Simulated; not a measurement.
# Te4Au2Br2, PBE: a self-consistent calculation at fixed positions

Program: an electronic-structure code (development build), plane waves with its own PAW datasets. The cell is a known structure type with other elements put in, at an estimated volume. It was generated, and needn't be a real material.

## Input

Lengths are in Å, energies in eV and positions fractional. Keys for the starting density, mixing and convergence are left out.

```yaml
crystal:
  lattice:
    - [4.137072, 0.0, 0.0]
    - [2.068536, -6.106298, 0.0]
    - [0.0, 0.0, -9.028491]
  atoms:
    - { symbol: Te, position: [0.61077, 0.77846, 0.94839] }
    - { symbol: Te, position: [0.38923, 0.22154, 0.44839] }
    - { symbol: Te, position: [0.38923, 0.22154, 0.05161] }
    - { symbol: Te, position: [0.61077, 0.77846, 0.55161] }
    - { symbol: Au, position: [0.08659, 0.82682, 0.75] }
    - { symbol: Au, position: [0.91341, 0.17318, 0.25] }
    - { symbol: Br, position: [0.8391, 0.3218, 0.75] }
    - { symbol: Br, position: [0.1609, 0.6782, 0.25] }
kpoints:
  mp_grid: { grid: [5, 3, 2], shift: [0.0, 0.0, 0.5] }
magnetization:
  spin_polarized: false
scf:
  occupations: { method: fermi_dirac }
  lower_state_search: "off"
hamiltonian:
  pseudopotentials: { kind: paw }
  xc: pbe
basis:
  ecutwfc: 420
```

## Result

- Free energy: -59786.3884 eV per cell, -7473.2986 eV per atom (its zero depends on the PAW datasets)
- Energy extrapolated to zero smearing: -59786.3782 eV per cell
- Valence electrons: 116
- k-points at the start of the run: 8
- Spin: not polarised

Electrons near each atom are the smooth valence density's integral over a sphere (radii in Å: Te 1.40, Au 1.40, Br 1.40). The spheres may overlap, only waves up to 11 Å⁻¹ are summed, and the values aren't ionic charges.

| Atom | Electrons |
|---|---|
| Te 1 | 13.97 |
| Te 2 | 13.97 |
| Te 3 | 13.97 |
| Te 4 | 13.97 |
| Au 5 | 17.83 |
| Au 6 | 17.83 |
| Br 7 | 6.00 |
| Br 8 | 6.00 |

Long-wave Fourier components of the smooth valence density, as the integral over the cell of the density times exp(-iG·r), in electrons:

| h k l | d, Å | Re | Im |
|---|---|---|---|
| 0 1 0 | 6.106 | 20.2 | 0.00 |
| 0 1 1 | 5.058 | -34.7 | 0.00 |
| 0 1 -1 | 5.058 | 34.7 | 0.00 |
| 0 0 2 | 4.514 | -1.05 | 0.00 |
| 1 0 0 | 3.918 | -6.10 | 0.00 |
| 1 1 0 | 3.918 | -6.11 | 0.00 |
| 0 1 2 | 3.630 | -3.01 | 0.00 |
| 0 1 -2 | 3.630 | -3.01 | 0.00 |
| 1 0 1 | 3.594 | -1.18 | 0.00 |
| 1 0 -1 | 3.594 | 1.18 | 0.00 |
| 1 1 1 | 3.594 | 1.18 | 0.00 |
| 1 1 -1 | 3.594 | -1.18 | 0.00 |
| 0 2 0 | 3.053 | -52.7 | 0.00 |
| 1 0 2 | 2.959 | -45.2 | 0.00 |

This state isn't known to be the ground state.
